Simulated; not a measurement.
# I4SiCu, r2SCAN: a self-consistent calculation at fixed positions

Program: an electronic-structure code (development build), plane waves with its own PAW datasets. The cell is a known structure type with other elements put in, at an estimated volume. It was generated, and needn't be a real material.

## Input

Lengths are in Å, energies in eV and positions fractional. Keys for the starting density, mixing and convergence are left out.

```yaml
crystal:
  lattice:
    - [0.0, 6.179074, 0.0]
    - [6.179074, 0.0, 0.0]
    - [3.089537, 3.089537, -5.801523]
  atoms:
    - { symbol: I, position: [0.63705, 0.62495, 0.24778] }
    - { symbol: I, position: [0.37505, 0.88483, 0.75222] }
    - { symbol: I, position: [0.11517, 0.12727, 0.24778] }
    - { symbol: I, position: [0.87273, 0.36295, 0.75222] }
    - { symbol: Si, position: [0.75, 0.25, 0.5] }
    - { symbol: Cu, position: [0.5, 0.5, 0.0] }
kpoints:
  mp_grid: { grid: [4, 4, 3], shift: [0.5, 0.5, 0.5] }
magnetization:
  spin_polarized: false
scf:
  occupations: { method: fermi_dirac }
  lower_state_search: "off"
hamiltonian:
  pseudopotentials: { kind: paw }
  xc: r2scan
basis:
  ecutwfc: 500
```

## Result

- Free energy: -37383.1398 eV per cell, -6230.5233 eV per atom (its zero depends on the PAW datasets)
- Energy extrapolated to zero smearing: -37383.0829 eV per cell
- Valence electrons: 91
- k-points at the start of the run: 24
- Spin: not polarised

Electrons near each atom are the smooth valence density's integral over a sphere (radii in Å: I 1.40, Si 1.40, Cu 1.40). The spheres may overlap, only waves up to 11 Å⁻¹ are summed, and the values aren't ionic charges.

| Atom | Electrons |
|---|---|
| I 1 | 15.12 |
| I 2 | 15.12 |
| I 3 | 15.12 |
| I 4 | 15.12 |
| Si 5 | 3.14 |
| Cu 6 | 18.35 |

Long-wave Fourier components of the smooth valence density, as its integral over the cell times exp(-iG·r), in electrons:

| h k l | d, Å | Re | Im |
|---|---|---|---|
| 0 0 1 | 5.801 | 15.6 | 0.00 |
| 0 1 0 | 5.454 | -16.1 | -4.04 |
| 0 1 1 | 5.454 | -16.1 | 4.04 |
| 1 0 0 | 5.454 | -16.1 | 4.04 |
| 1 0 1 | 5.454 | -16.1 | -4.04 |
| 1 1 1 | 4.369 | 14.6 | 0.00 |
| 1 -1 0 | 4.369 | 14.6 | 0.00 |
| 1 1 0 | 3.490 | 16.9 | -45.3 |
| 1 1 2 | 3.490 | 16.9 | 45.3 |
| 1 -1 1 | 3.490 | 16.9 | -45.3 |
| 1 -1 -1 | 3.490 | 16.9 | 45.3 |
| 0 1 2 | 3.278 | -16.0 | 0.11 |
| 0 1 -1 | 3.278 | -16.0 | -0.11 |
| 1 0 2 | 3.278 | -16.0 | -0.11 |

This state isn't known to be the ground state.
